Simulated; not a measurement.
# NdO3Al, PBE: a self-consistent calculation at fixed positions

Program: an electronic-structure code (development build), plane waves with its own PAW datasets. The cell is a known structure type with other elements put in, at an estimated volume. It was generated, and needn't be a real material.

## Input

Lengths are in Å, energies in eV and positions fractional. Keys for the starting density, mixing and convergence are left out.

```yaml
crystal:
  lattice:
    - [3.73935986, 0.0, 0.0]
    - [0.0, 3.73935986, 0.0]
    - [0.0, 0.0, 3.73935986]
  atoms:
    - { symbol: Nd, position: [0.5, 0.5, 0.5] }
    - { symbol: O, position: [0.5, 0.0, 0.0] }
    - { symbol: O, position: [0.0, 0.5, 0.0] }
    - { symbol: O, position: [0.0, 0.0, 0.5] }
    - { symbol: Al, position: [0.0, 0.0, 0.0] }
kpoints:
  mp_grid: { grid: [5, 5, 5], shift: [0.5, 0.5, 0.5] }
magnetization:
  spin_polarized: false
scf:
  occupations: { method: cold, width: 0.2511 }
  lower_state_search: "off"
hamiltonian:
  pseudopotentials: { kind: paw }
  xc: pbe
basis:
  ecutwfc: 420
```

## Result

- Free energy: -9577.3500 eV per cell, -1915.4700 eV per atom (its zero depends on the PAW datasets)
- Energy extrapolated to zero smearing: -9577.2417 eV per cell
- Valence electrons: 35
- k-points at the start of the run: 10
- Spin: not polarised

Electrons near each atom are the smooth valence density's integral over a sphere (radii in Å: Nd 1.40, O 0.95, Al 1.40). The spheres may overlap, only waves up to 11 Å⁻¹ are summed, and the values aren't ionic charges.

| Atom | Electrons |
|---|---|
| Nd 1 | 11.46 |
| O 2 | 5.81 |
| O 3 | 5.81 |
| O 4 | 5.81 |
| Al 5 | 4.37 |

Long-wave Fourier components of the smooth valence density, as the integral over the cell of the density times exp(-iG·r), in electrons:

| h k l | d, Å | Re | Im |
|---|---|---|---|
| 0 0 1 | 3.739 | -2.23 | 0.00 |
| 0 1 0 | 3.739 | -2.23 | 0.00 |
| 1 0 0 | 3.739 | -2.23 | 0.00 |
| 0 1 1 | 2.644 | 1.60 | 0.00 |
| 0 1 -1 | 2.644 | 1.60 | 0.00 |
| 1 0 1 | 2.644 | 1.60 | 0.00 |
| 1 0 -1 | 2.644 | 1.60 | 0.00 |
| 1 1 0 | 2.644 | 1.60 | 0.00 |
| 1 -1 0 | 2.644 | 1.60 | 0.00 |
| 1 1 1 | 2.159 | -14.0 | 0.00 |
| 1 1 -1 | 2.159 | -14.0 | 0.00 |
| 1 -1 1 | 2.159 | -14.0 | 0.00 |
| 1 -1 -1 | 2.159 | -14.0 | 0.00 |
| 0 0 2 | 1.870 | 10.8 | 0.00 |

This state isn't known to be the ground state. Spin polarisation was switched off, and a magnetic state may lie much lower.
